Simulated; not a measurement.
# Au4In6Cs, r2SCAN: a self-consistent calculation at fixed positions

Program: an electronic-structure code (development build), plane waves with its own PAW datasets. The cell is a known structure type with other elements put in, then strained and with its atoms displaced. It was generated, and needn't be a real material.

## Input

Lengths are in Å, energies in eV and positions fractional. Keys for the starting density, mixing and convergence are left out.

```yaml
crystal:
  lattice:
    - [8.285629, 0.010451, 0.01074]
    - [-4.133763, 7.14525, -0.000901]
    - [0.005963, 0.002865, 4.603974]
  atoms:
    - { symbol: Au, position: [0.337054, 0.667695, 0.017163] }
    - { symbol: Au, position: [0.780612, 0.191468, 0.490414] }
    - { symbol: Au, position: [0.412764, 0.204153, 0.511355] }
    - { symbol: Au, position: [0.77579, 0.577178, 0.508067] }
    - { symbol: In, position: [0.194903, 0.799002, 0.503261] }
    - { symbol: In, position: [0.611033, 0.797635, 0.498477] }
    - { symbol: In, position: [0.208196, 0.40158, 0.490823] }
    - { symbol: In, position: [0.530345, 0.463163, 0.007163] }
    - { symbol: In, position: [0.926223, 0.474262, 0.002059] }
    - { symbol: In, position: [0.538822, 0.072627, 0.007008] }
    - { symbol: Cs, position: [0.994334, 0.000797, 0.985303] }
kpoints:
  mp_grid: { grid: [3, 3, 4], shift: [0.5, 0.5, 0.0] }
magnetization:
  spin_polarized: false
scf:
  occupations: { method: cold, width: 0.0538 }
  lower_state_search: "off"
hamiltonian:
  pseudopotentials: { kind: paw }
  xc: r2scan
basis:
  ecutwfc: 500
```

## Result

- Free energy: -92013.9599 eV per cell, -8364.9054 eV per atom (its zero depends on the PAW datasets)
- Energy extrapolated to zero smearing: -92013.9593 eV per cell
- Valence electrons: 163
- k-points at the start of the run: 19
- Spin: not polarised

Electrons near each atom are the smooth valence density's integral over a sphere (radii in Å: Au 1.40, In 1.40, Cs 1.40). The spheres may overlap, only waves up to 11 Å⁻¹ are summed, and the values aren't ionic charges.

| Atom | Electrons |
|---|---|
| Au 1 | 17.88 |
| Au 2 | 17.83 |
| Au 3 | 17.85 |
| Au 4 | 17.87 |
| In 5 | 11.38 |
| In 6 | 11.43 |
| In 7 | 11.39 |
| In 8 | 11.41 |
| In 9 | 11.38 |
| In 10 | 11.41 |
| Cs 11 | 6.73 |

Long-wave Fourier components of the smooth valence density, as its integral over the cell times exp(-iG·r), in electrons:

| h k l | d, Å | Re | Im |
|---|---|---|---|
| 1 0 0 | 7.177 | -24.7 | 6.10 |
| 1 -1 0 | 7.161 | -18.5 | -4.68 |
| 0 1 0 | 7.151 | -20.4 | -3.95 |
| 0 0 1 | 4.604 | -25.4 | -1.68 |
| 2 -1 0 | 4.143 | 1.15 | 0.03 |
| 1 1 0 | 4.136 | 2.85 | 2.58 |
| 1 -2 0 | 4.127 | -0.05 | 1.36 |
| 1 0 1 | 3.880 | -4.63 | -11.7 |
| 1 -1 1 | 3.876 | -3.53 | 14.3 |
| 0 1 1 | 3.873 | -6.37 | 13.6 |
| 1 0 -1 | 3.870 | -3.23 | -13.7 |
| 1 -1 -1 | 3.870 | -11.2 | 10.0 |
| 0 1 -1 | 3.869 | -7.30 | 11.4 |
| 2 0 0 | 3.589 | -13.1 | 14.9 |

This state isn't known to be the ground state.
